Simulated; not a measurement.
# Se16Mo10Bi2, a composed functional: a self-consistent calculation at fixed positions

Program: an electronic-structure code (development build), plane waves with its own PAW datasets. The cell is a slab in vacuum. It was generated, and needn't be a real material.

## Input

Lengths are in Å, energies in eV and positions fractional. Keys for the starting density, mixing and convergence are left out.

```yaml
crystal:
  lattice:
    - [14.941172, 0.0, 0.0]
    - [-0.461542, -3.660919, 0.0]
    - [0.0, 0.0, 27.53946764]
  atoms:
    - { symbol: Se, position: [0.028995, 0.010918, 0.37893891] }
    - { symbol: Se, position: [0.541527, 0.292253, 0.59141258] }
    - { symbol: Se, position: [0.533801, 0.325597, 0.45976872] }
    - { symbol: Se, position: [0.995356, 0.502865, 0.67245637] }
    - { symbol: Mo, position: [0.98283, 0.002377, 0.46149246] }
    - { symbol: Mo, position: [0.476094, 0.185603, 0.67776572] }
    - { symbol: Mo, position: [0.574303, 0.282071, 0.36707311] }
    - { symbol: Mo, position: [0.068682, 0.531772, 0.57511648] }
    - { symbol: Se, position: [0.448138, 0.672053, 0.34591956] }
    - { symbol: Se, position: [0.946291, 0.893613, 0.54813223] }
    - { symbol: Se, position: [0.118009, 0.555171, 0.50383151] }
    - { symbol: Se, position: [0.585029, 0.749827, 0.69135206] }
    - { symbol: Mo, position: [0.694282, 0.324035, 0.46029487] }
    - { symbol: Mo, position: [0.168163, 0.523728, 0.67088752] }
    - { symbol: Mo, position: [0.866315, 0.941859, 0.37492217] }
    - { symbol: Mo, position: [0.35249, 0.142008, 0.5860737] }
    - { symbol: Se, position: [0.210758, 0.564734, 0.3197353] }
    - { symbol: Se, position: [0.71138, 0.870385, 0.51889249] }
    - { symbol: Se, position: [0.878457, 0.448142, 0.30864794] }
    - { symbol: Se, position: [0.350939, 0.685614, 0.51978909] }
    - { symbol: Se, position: [0.883648, 0.464277, 0.44196525] }
    - { symbol: Se, position: [0.338973, 0.63118, 0.65851554] }
    - { symbol: Se, position: [0.702351, 0.875574, 0.38458757] }
    - { symbol: Se, position: [0.188336, 0.039349, 0.59537823] }
    - { symbol: Mo, position: [0.039678, 0.513477, 0.32061832] }
    - { symbol: Mo, position: [0.540236, 0.7384, 0.52089727] }
    - { symbol: Bi, position: [0.281805, 0.173333, 0.42780087] }
    - { symbol: Bi, position: [0.768416, 0.326278, 0.62904667] }
kpoints:
  mp_grid: { grid: [2, 5, 1], shift: [0.0, 0.0, 0.0] }
magnetization:
  spin_polarized: false
scf:
  occupations: { method: methfessel_paxton, width: 0.1336 }
  lower_state_search: "off"
hamiltonian:
  pseudopotentials: { kind: paw }
  xc: { exchange: r2scan, correlation: pbesol }
efield:
  axis: 3
  dipole_correction: true
  amplitude: -0.286
basis:
  ecutwfc: 500
```

## Result

- Free energy: -162336.8328 eV per cell, -5797.7440 eV per atom (its zero depends on the PAW datasets)
- Energy extrapolated to zero smearing: -162336.8334 eV per cell
- Valence electrons: 426
- k-points at the start of the run: 6
- Spin: not polarised

Electrons near each atom are the smooth valence density's integral over a sphere (radii in Å: Se 1.40, Mo 1.40, Bi 1.40). The spheres may overlap, only waves up to 11 Å⁻¹ are summed, and the values aren't ionic charges.

| Atom | Electrons |
|---|---|
| Se 1 | 15.57 |
| Se 2 | 15.14 |
| Se 3 | 15.49 |
| Se 4 | 14.90 |
| Mo 5 | 12.82 |
| Mo 6 | 12.49 |
| Mo 7 | 12.34 |
| Mo 8 | 12.90 |
| Se 9 | 14.88 |
| Se 10 | 15.18 |
| Se 11 | 15.47 |
| Se 12 | 15.10 |
| Mo 13 | 12.68 |
| Mo 14 | 12.32 |
| Mo 15 | 12.76 |
| Mo 16 | 12.53 |
| Se 17 | 14.84 |
| Se 18 | 15.29 |
| Se 19 | 15.23 |
| Se 20 | 15.12 |
| Se 21 | 15.48 |
| Se 22 | 15.20 |
| Se 23 | 15.30 |
| Se 24 | 15.30 |
| Mo 25 | 12.60 |
| Mo 26 | 12.65 |
| Bi 27 | 12.53 |
| Bi 28 | 12.55 |

Long-wave Fourier components of the smooth valence density, as its integral over the cell times exp(-iG·r), in electrons:

| h k l | d, Å | Re | Im |
|---|---|---|---|
| 0 0 1 | 27.540 | -313 | 0.28 |
| 1 0 0 | 14.824 | 7.41 | -1.30 |
| 0 0 2 | 13.770 | 78.7 | 1.24 |
| 1 0 1 | 13.053 | 24.4 | -36.5 |
| 1 0 -1 | 13.053 | -30.9 | 28.2 |
| 1 0 2 | 10.089 | -47.4 | 40.7 |
| 1 0 -2 | 10.089 | 39.3 | -11.8 |
| 0 0 3 | 9.180 | 73.3 | -2.01 |
| 1 0 3 | 7.804 | 47.1 | -11.2 |
| 1 0 -3 | 7.804 | -35.2 | -23.7 |
| 2 0 0 | 7.412 | 45.0 | -14.2 |
| 2 0 1 | 7.157 | -12.7 | 14.4 |
| 2 0 -1 | 7.157 | -44.4 | 9.33 |
| 0 0 4 | 6.885 | -57.4 | -2.46 |

This state isn't known to be the ground state.
